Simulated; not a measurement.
# Pr4, r2SCAN +U: a self-consistent calculation at fixed positions

Program: an electronic-structure code (development build), plane waves with its own PAW datasets. The cell matches entry 9008527 of the Crystallography Open Database, at 1.039 times its volume per atom.

## Input

Lengths are in Å, energies in eV and positions fractional. Keys for the starting density, mixing and convergence are left out.

```yaml
crystal:
  lattice:
    - [3.719557, 0.0, 0.0]
    - [-1.859778, 3.221232, 0.0]
    - [0.0, 0.0, 11.98705]
  atoms:
    - { symbol: Pr, position: [0.0, 0.0, 0.0] }
    - { symbol: Pr, position: [0.0, 0.0, 0.5] }
    - { symbol: Pr, position: [0.33333, 0.66667, 0.75] }
    - { symbol: Pr, position: [0.66666, 0.33333, 0.25] }
kpoints:
  mp_grid: { grid: [6, 6, 2], shift: [0.0, 0.0, 0.0] }
magnetization:
  spin_polarized: false
scf:
  occupations: { method: methfessel_paxton, width: 0.097 }
hamiltonian:
  pseudopotentials: { kind: paw }
  xc: r2scan
  hubbard:
    projectors: all-electron-ortho-atomic
    sites: [{ species: Pr, l: f, u: 6.35, j: 0.65 }]
basis:
  ecutwfc: 500
```

## Result

- Free energy: -27782.8436 eV per cell, -6945.7109 eV per atom (its zero depends on the PAW datasets)
- Energy extrapolated to zero smearing: -27782.8444 eV per cell
- Valence electrons: 52
- k-points at the start of the run: 40 (the crystal's symmetry wasn't imposed)
- Spin: not polarised

Electrons near each atom are the smooth valence density's integral over a sphere (radii in Å: Pr 1.40). The spheres may overlap, only waves up to 11 Å⁻¹ are summed, and the values aren't ionic charges.

| Atom | Electrons |
|---|---|
| Pr 1 | 10.39 |
| Pr 2 | 10.39 |
| Pr 3 | 10.39 |
| Pr 4 | 10.39 |

Eigenvalues of the Hubbard occupation matrices (for one spin):

- Pr 1 4f: 0.00 0.00 0.00 0.01 0.01 0.01 0.99
- Pr 2 4f: 0.00 0.00 0.00 0.01 0.01 0.01 0.99
- Pr 3 4f: 0.00 0.00 0.00 0.00 0.00 0.01 0.99
- Pr 4 4f: 0.00 0.00 0.00 0.00 0.00 0.01 0.99

Long-wave Fourier components of the smooth valence density, as its integral over the cell times exp(-iG·r), in electrons:

| h k l | d, Å | Re | Im |
|---|---|---|---|
| 0 1 0 | 3.221 | 6.01 | 0.00 |
| 1 0 0 | 3.221 | 6.01 | 0.00 |
| 1 -1 0 | 3.221 | 6.01 | 0.00 |
| 0 1 1 | 3.111 | -9.99 | 0.00 |
| 0 1 -1 | 3.111 | 9.99 | 0.00 |
| 1 0 1 | 3.111 | 9.99 | 0.00 |
| 1 0 -1 | 3.111 | -9.99 | 0.00 |
| 1 -1 1 | 3.111 | -9.99 | 0.00 |
| 1 -1 -1 | 3.111 | 9.99 | 0.00 |
| 0 0 4 | 2.997 | 21.9 | 0.00 |
| 0 1 2 | 2.837 | 15.1 | 0.00 |
| 0 1 -2 | 2.837 | 15.1 | 0.00 |
| 1 0 2 | 2.837 | 15.1 | 0.00 |
| 1 0 -2 | 2.837 | 15.1 | 0.00 |

This state isn't known to be the ground state.
